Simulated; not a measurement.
# Pb2Ta6, PBE: a self-consistent calculation at fixed positions

Program: an electronic-structure code (development build), plane waves with its own PAW datasets. The cell is a known structure type with other elements put in, at an estimated volume. It was generated, and needn't be a real material.

## Input

Lengths are in Å, energies in eV and positions fractional. Keys for the starting density, mixing and convergence are left out.

```yaml
crystal:
  lattice:
    - [5.331556, 0.0, 0.0]
    - [0.0, 5.331556, 0.0]
    - [0.0, 0.0, 5.331556]
  atoms:
    - { symbol: Pb, position: [0.0, 0.0, 0.0] }
    - { symbol: Pb, position: [0.5, 0.5, 0.5] }
    - { symbol: Ta, position: [0.25, 0.0, 0.5] }
    - { symbol: Ta, position: [0.5, 0.75, 0.0] }
    - { symbol: Ta, position: [0.75, 0.0, 0.5] }
    - { symbol: Ta, position: [0.5, 0.25, 0.0] }
    - { symbol: Ta, position: [0.0, 0.5, 0.75] }
    - { symbol: Ta, position: [0.0, 0.5, 0.25] }
kpoints:
  mp_grid: { grid: [4, 4, 4], shift: [0.0, 0.0, 0.0] }
magnetization:
  spin_polarized: false
scf:
  occupations: { method: fermi_dirac }
  lower_state_search: "off"
hamiltonian:
  pseudopotentials: { kind: paw }
  xc: pbe
basis:
  ecutwfc: 420
```

## Result

- Free energy: -83404.1432 eV per cell, -10425.5179 eV per atom (its zero depends on the PAW datasets)
- Energy extrapolated to zero smearing: -83404.0236 eV per cell
- Valence electrons: 106
- k-points at the start of the run: 10
- Spin: not polarised

Electrons near each atom are the smooth valence density's integral over a sphere (radii in Å: Pb 1.40, Ta 1.40). The spheres may overlap, only waves up to 11 Å⁻¹ are summed, and the values aren't ionic charges.

| Atom | Electrons |
|---|---|
| Pb 1 | 12.43 |
| Pb 2 | 12.43 |
| Ta 3 | 11.28 |
| Ta 4 | 11.28 |
| Ta 5 | 11.28 |
| Ta 6 | 11.28 |
| Ta 7 | 11.28 |
| Ta 8 | 11.28 |

Long-wave Fourier components of the smooth valence density, as its integral over the cell times exp(-iG·r), in electrons:

| h k l | d, Å | Re | Im |
|---|---|---|---|
| 0 1 1 | 3.770 | 1.76 | 0.00 |
| 0 1 -1 | 3.770 | 1.76 | 0.00 |
| 1 0 1 | 3.770 | 1.76 | 0.00 |
| 1 0 -1 | 3.770 | 1.76 | 0.00 |
| 1 1 0 | 3.770 | 1.76 | 0.00 |
| 1 -1 0 | 3.770 | 1.76 | 0.00 |
| 0 0 2 | 2.666 | 24.5 | 0.00 |
| 0 2 0 | 2.666 | 24.5 | 0.00 |
| 2 0 0 | 2.666 | 24.5 | 0.00 |
| 0 1 2 | 2.384 | 18.8 | 0.00 |
| 0 1 -2 | 2.384 | 18.8 | 0.00 |
| 0 2 1 | 2.384 | -18.8 | 0.00 |
| 0 2 -1 | 2.384 | -18.8 | 0.00 |
| 1 0 2 | 2.384 | -18.8 | 0.00 |

This state isn't known to be the ground state.
